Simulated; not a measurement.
# NiSbLi, PBE: a self-consistent calculation at fixed positions

Program: an electronic-structure code (development build), plane waves with its own PAW datasets. The cell is a known structure type with other elements put in, then strained and with its atoms displaced. It was generated, and needn't be a real material.

## Input

Lengths are in Å, energies in eV and positions fractional. Keys for the starting density, mixing and convergence are left out.

```yaml
crystal:
  lattice:
    - [2.269336, 3.637089, -0.114663]
    - [-2.322834, 3.667976, -0.042994]
    - [-0.067511, -0.085743, 4.291387]
  atoms:
    - { symbol: Ni, position: [0.715534, 0.681781, 0.992519] }
    - { symbol: Sb, position: [0.616457, 0.662228, 0.533421] }
    - { symbol: Li, position: [0.963319, 0.029479, 0.488564] }
kpoints:
  mp_grid: { grid: [5, 5, 4], shift: [0.5, 0.5, 0.5] }
magnetization:
  spin_polarized: false
scf:
  occupations: { method: fermi_dirac }
  lower_state_search: "off"
hamiltonian:
  pseudopotentials: { kind: paw }
  xc: pbe
basis:
  ecutwfc: 420
```

## Result

- Free energy: -12526.1100 eV per cell, -4175.3700 eV per atom (its zero depends on the PAW datasets)
- Energy extrapolated to zero smearing: -12526.0504 eV per cell
- Valence electrons: 36
- k-points at the start of the run: 50
- Spin: not polarised

Electrons near each atom are the smooth valence density's integral over a sphere (radii in Å: Ni 1.38, Sb 1.40, Li 1.40). The spheres may overlap, only waves up to 11 Å⁻¹ are summed, and the values aren't ionic charges.

| Atom | Electrons |
|---|---|
| Ni 1 | 18.00 |
| Sb 2 | 13.71 |
| Li 3 | 2.82 |

Long-wave Fourier components of the smooth valence density, as its integral over the cell times exp(-iG·r), in electrons:

| h k l | d, Å | Re | Im |
|---|---|---|---|
| 0 0 1 | 4.287 | 2.38 | 2.98 |
| 0 1 0 | 3.912 | -9.87 | 22.5 |
| 1 0 0 | 3.860 | -9.18 | 22.3 |
| 1 1 0 | 3.650 | -11.6 | -18.9 |
| 1 0 -1 | 2.941 | 3.48 | 8.59 |
| 0 1 1 | 2.897 | -5.07 | 3.94 |
| 0 1 -1 | 2.883 | -0.75 | 6.61 |
| 1 1 -1 | 2.838 | -12.9 | 1.06 |
| 1 0 1 | 2.801 | -0.33 | 5.39 |
| 1 1 1 | 2.723 | -8.54 | -1.02 |
| 1 -1 0 | 2.295 | 19.4 | 0.14 |
| 1 2 0 | 2.163 | 17.4 | -3.18 |
| 0 0 2 | 2.143 | 18.2 | -1.19 |
| 2 1 0 | 2.137 | 15.0 | -2.88 |

This state isn't known to be the ground state.
